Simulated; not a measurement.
# Si2NdCo2, r2SCAN: a self-consistent calculation at fixed positions

Program: an electronic-structure code (development build), plane waves with its own PAW datasets. The cell is strained, with displaced atoms. It was generated, and needn't be a real material.

## Input

Lengths are in Å, energies in eV and positions fractional. Keys for the starting density, mixing and convergence are left out.

```yaml
crystal:
  lattice:
    - [-0.032271, 3.959639, 0.016139]
    - [3.955873, -0.032271, 0.027434]
    - [1.927474, 1.94349, -4.894846]
  atoms:
    - { symbol: Si, position: [0.401316, 0.428729, 0.223387] }
    - { symbol: Si, position: [0.649358, 0.663869, 0.732859] }
    - { symbol: Nd, position: [0.996751, 0.046659, 0.00319] }
    - { symbol: Co, position: [0.73727, 0.287461, 0.46067] }
    - { symbol: Co, position: [0.285941, 0.75282, 0.521588] }
kpoints:
  mp_grid: { grid: [5, 5, 4], shift: [0.0, 0.0, 0.5] }
magnetization:
  spin_polarized: false
scf:
  occupations: { method: fermi_dirac, width: 0.0574 }
  lower_state_search: standard
hamiltonian:
  pseudopotentials: { kind: paw }
  xc: r2scan
basis:
  ecutwfc: 500
```

## Result

- Free energy: -18886.3152 eV per cell, -3777.2630 eV per atom (its zero depends on the PAW datasets)
- Energy extrapolated to zero smearing: -18886.2495 eV per cell
- Valence electrons: 56
- k-points at the start of the run: 50
- Spin: not polarised

Electrons near each atom are the smooth valence density's integral over a sphere (radii in Å: Si 1.40, Nd 1.40, Co 1.39). The spheres may overlap, only waves up to 11 Å⁻¹ are summed, and the values aren't ionic charges.

| Atom | Electrons |
|---|---|
| Si 1 | 3.85 |
| Si 2 | 3.90 |
| Nd 3 | 11.60 |
| Co 4 | 17.04 |
| Co 5 | 17.04 |

Long-wave Fourier components of the smooth valence density, as its integral over the cell times exp(-iG·r), in electrons:

| h k l | d, Å | Re | Im |
|---|---|---|---|
| 0 0 1 | 4.916 | -19.2 | -1.84 |
| 0 1 0 | 3.687 | 2.35 | -1.25 |
| 1 0 0 | 3.683 | 1.49 | 0.89 |
| 1 0 1 | 3.662 | 15.1 | -0.09 |
| 0 1 1 | 3.652 | 3.07 | -1.99 |
| 1 -1 0 | 2.821 | -16.2 | 0.83 |
| 1 1 1 | 2.776 | -16.2 | 1.16 |
| 0 1 -1 | 2.541 | 12.3 | -2.94 |
| 1 0 -1 | 2.535 | 4.93 | 0.09 |
| 1 0 2 | 2.514 | -5.93 | -0.46 |
| 0 1 2 | 2.506 | 11.6 | -1.74 |
| 0 0 2 | 2.458 | 24.3 | 1.81 |
| 1 -1 1 | 2.451 | 24.6 | 3.57 |
| 1 -1 -1 | 2.443 | 26.8 | 1.48 |

This state isn't known to be the ground state.
